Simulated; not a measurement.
# Pt, HSE06: a self-consistent calculation at fixed positions

Program: an electronic-structure code (development build), plane waves with its own PAW datasets. The cell is a known structure type with other elements put in, at an estimated volume. It was generated, and needn't be a real material.

## Input

Lengths are in Å, energies in eV and positions fractional. Keys for the starting density, mixing and convergence are left out.

```yaml
crystal:
  lattice:
    - [0.0, 1.983323, 1.983323]
    - [1.983323, 0.0, 1.983323]
    - [1.983323, 1.983323, 0.0]
  atoms:
    - { symbol: Pt, position: [0.0, 0.0, 0.0] }
kpoints:
  mp_grid: { grid: [5, 5, 5], shift: [0, 0, 0] }
magnetization:
  spin_polarized: false
scf:
  occupations: { method: fermi_dirac }
hamiltonian:
  pseudopotentials: { kind: paw }
  xc: hse06
basis:
  ecutwfc: 420
```

## Result

The hybrid ran on the mesh above. Its free energy and density were then corrected to a 8×8×8 mesh, by adding the change that a PBE run showed between the two meshes.

- Free energy: -12525.0915 eV per cell, -12525.0915 eV per atom (its zero depends on the PAW datasets)
- Valence electrons: 18
- k-points at the start of the run: 10
- Spin: not polarised

Electrons near each atom are the smooth valence density's integral over a sphere (radii in Å: Pt 1.40). The spheres may overlap, only waves up to 11 Å⁻¹ are summed, and the values aren't ionic charges.

| Atom | Electrons |
|---|---|
| Pt 1 | 17.02 |

Long-wave Fourier components of the smooth valence density, as its integral over the cell times exp(-iG·r), in electrons:

| h k l | d, Å | Re | Im |
|---|---|---|---|
| 0 0 1 | 2.290 | 7.89 | 0.00 |
| 0 1 0 | 2.290 | 7.89 | 0.00 |
| 1 0 0 | 2.290 | 7.89 | 0.00 |
| 1 1 1 | 2.290 | 7.89 | 0.00 |
| 0 1 1 | 1.983 | 6.30 | 0.00 |
| 1 0 1 | 1.983 | 6.30 | 0.00 |
| 1 1 0 | 1.983 | 6.30 | 0.00 |
| 0 1 -1 | 1.402 | 2.71 | 0.00 |
| 1 0 -1 | 1.402 | 2.71 | 0.00 |
| 1 1 2 | 1.402 | 2.71 | 0.00 |
| 1 -1 0 | 1.402 | 2.71 | 0.00 |
| 1 2 1 | 1.402 | 2.71 | 0.00 |
| 2 1 1 | 1.402 | 2.71 | 0.00 |
| 0 1 2 | 1.196 | 1.45 | 0.00 |

This state isn't known to be the ground state.
